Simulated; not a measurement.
# As6CuCe2, a composed functional: a self-consistent calculation at fixed positions

Program: an electronic-structure code (development build), plane waves with its own PAW datasets. The cell is a known structure type with other elements put in, at an estimated volume. It was generated, and needn't be a real material.

## Input

Lengths are in Å, energies in eV and positions fractional. Keys for the starting density, mixing and convergence are left out.

```yaml
crystal:
  lattice:
    - [-4.178213, 0.0, 0.0]
    - [0.0, -4.321328, 0.0]
    - [0.0, 2.160664, 11.04157]
  atoms:
    - { symbol: As, position: [0.5, 0.126, 0.252] }
    - { symbol: As, position: [0.5, 0.554, 0.108] }
    - { symbol: Cu, position: [0.5, 0.233, 0.466] }
    - { symbol: As, position: [0.0, 0.28, 0.56] }
    - { symbol: As, position: [0.5, 0.897, 0.794] }
    - { symbol: Ce, position: [0.0, 0.0, 0.0] }
    - { symbol: As, position: [0.0, 0.392, 0.784] }
    - { symbol: Ce, position: [0.0, 0.667, 0.334] }
    - { symbol: As, position: [0.5, 0.782, 0.564] }
kpoints:
  mp_grid: { grid: [4, 4, 2], shift: [0.5, 0.5, 0.0] }
magnetization:
  spin_polarized: false
scf:
  occupations: { method: cold, width: 0.0423 }
  lower_state_search: "off"
hamiltonian:
  pseudopotentials: { kind: paw }
  xc: { exchange: b88, correlation: lda }
basis:
  ecutwfc: 420
```

## Result

- Free energy: -49424.2698 eV per cell, -5491.5855 eV per atom (its zero depends on the PAW datasets)
- Energy extrapolated to zero smearing: -49424.2695 eV per cell
- Valence electrons: 133
- k-points at the start of the run: 8
- Spin: not polarised

Electrons near each atom are the smooth valence density's integral over a sphere (radii in Å: As 1.40, Cu 1.40, Ce 1.40). The spheres may overlap, only waves up to 11 Å⁻¹ are summed, and the values aren't ionic charges.

| Atom | Electrons |
|---|---|
| As 1 | 14.24 |
| As 2 | 14.12 |
| Cu 3 | 19.09 |
| As 4 | 14.20 |
| As 5 | 13.94 |
| Ce 6 | 9.32 |
| As 7 | 13.94 |
| Ce 8 | 9.34 |
| As 9 | 14.12 |

Long-wave Fourier components of the smooth valence density, as its integral over the cell times exp(-iG·r), in electrons:

| h k l | d, Å | Re | Im |
|---|---|---|---|
| 0 0 1 | 11.042 | -21.3 | 2.01 |
| 0 0 2 | 5.521 | 5.45 | -3.73 |
| 0 1 0 | 4.241 | 2.78 | -15.0 |
| 0 1 -1 | 4.241 | 2.79 | 15.0 |
| 1 0 0 | 4.178 | -26.4 | 0.00 |
| 1 0 1 | 3.908 | 9.13 | 16.7 |
| 1 0 -1 | 3.908 | 9.13 | -16.7 |
| 0 1 1 | 3.727 | -6.20 | 17.5 |
| 0 1 -2 | 3.727 | -6.20 | -17.5 |
| 0 0 3 | 3.680 | -29.1 | -4.19 |
| 1 0 2 | 3.332 | -2.96 | 7.80 |
| 1 0 -2 | 3.332 | -2.96 | -7.80 |
| 0 1 2 | 3.089 | 4.24 | 1.98 |
| 0 1 -3 | 3.089 | 4.24 | -1.97 |

This state isn't known to be the ground state.
